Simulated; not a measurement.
# S4Na2Cr2, r2SCAN with spin-orbit coupling: a self-consistent calculation at fixed positions

Program: an electronic-structure code (development build), plane waves with its own PAW datasets. The cell is a known structure type with other elements put in, at an estimated volume. It was generated, and needn't be a real material.

## Input

Lengths are in Å, energies in eV and positions fractional. Keys for the starting density, mixing and convergence are left out.

```yaml
crystal:
  lattice:
    - [0.0, 0.0, 5.470939]
    - [6.332105, 0.0, 0.0]
    - [3.166053, 5.486136, -2.735469]
  atoms:
    - { symbol: S, position: [0.865, 0.085, 0.23] }
    - { symbol: S, position: [0.635, 0.915, 0.77] }
    - { symbol: S, position: [0.135, 0.315, 0.77] }
    - { symbol: S, position: [0.365, 0.685, 0.23] }
    - { symbol: Na, position: [0.28, 0.72, 0.56] }
    - { symbol: Na, position: [0.72, 0.28, 0.44] }
    - { symbol: Cr, position: [0.0, 0.0, 0.0], spin: 3, spin_axis: [0.45888, 0.79514, -0.39647] }
    - { symbol: Cr, position: [0.5, 0.0, 0.0], spin: -3, spin_axis: [0.45888, 0.79514, -0.39647] }
kpoints:
  mp_grid: { grid: [4, 4, 4], shift: [0.0, 0.0, 0.5] }
magnetization:
  noncollinear: true
  spin_orbit: true
scf:
  occupations: { method: fermi_dirac }
hamiltonian:
  pseudopotentials: { kind: paw_fr }
  xc: r2scan
basis:
  ecutwfc: 500
```

## Result

- Free energy: -13369.4549 eV per cell, -1671.1819 eV per atom (its zero depends on the PAW datasets)
- Energy extrapolated to zero smearing: -13369.4317 eV per cell
- Valence electrons: 70
- k-points at the start of the run: 64
- Spin: spinor wavefunctions
- Total spin moment of the cell: about (0.0, 0.0, 0.0) μB

Electrons near each atom are the smooth valence density's integral over a sphere (radii in Å: S 1.32, Na 1.40, Cr 1.40). The spheres may overlap, only waves up to 11 Å⁻¹ are summed, and the values aren't ionic charges. The spin moments are the program's own, under a smooth weight round each atom that overlaps its neighbours', so an atom can show some of a neighbour's spin and they needn't add up to the total.

| Atom | Electrons | Spin moment (x, y, z), μB |
|---|---|---|
| S 1 | 5.47 | 0.00, 0.01, -0.01 |
| S 2 | 5.47 | 0.00, 0.01, 0.00 |
| S 3 | 5.47 | 0.00, 0.01, 0.00 |
| S 4 | 5.47 | 0.00, 0.01, 0.00 |
| Na 5 | 8.41 | 0.00, -0.01, 0.00 |
| Na 6 | 8.41 | 0.00, -0.01, 0.00 |
| Cr 7 | 13.71 | 0.92, 1.59, -0.79 |
| Cr 8 | 13.69 | -0.93, -1.61, 0.81 |

Long-wave Fourier components of the smooth valence density, as the integral over the cell of the density times exp(-iG·r), in electrons:

| h k l | d, Å | Re | Im |
|---|---|---|---|
| 0 0 1 | 5.486 | 11.9 | 0.00 |
| 0 1 1 | 5.484 | 25.7 | 0.00 |
| 0 1 0 | 5.484 | 25.7 | 0.00 |
| 1 0 0 | 4.896 | -2.84 | 0.00 |
| 1 0 -1 | 4.896 | -2.84 | 0.00 |
| 1 -1 -1 | 4.140 | 14.8 | 0.00 |
| 1 1 0 | 4.140 | 14.8 | 0.00 |
| 1 1 1 | 3.304 | -12.8 | -11.7 |
| 1 -1 0 | 3.304 | -12.8 | 11.7 |
| 1 -1 -2 | 3.304 | -12.8 | -11.7 |
| 1 1 -1 | 3.304 | -12.8 | 11.7 |
| 0 1 2 | 3.167 | 24.4 | 0.00 |
| 0 1 -1 | 3.167 | 24.4 | 0.00 |
| 0 2 1 | 3.166 | 23.7 | 0.00 |

This state isn't known to be the ground state.
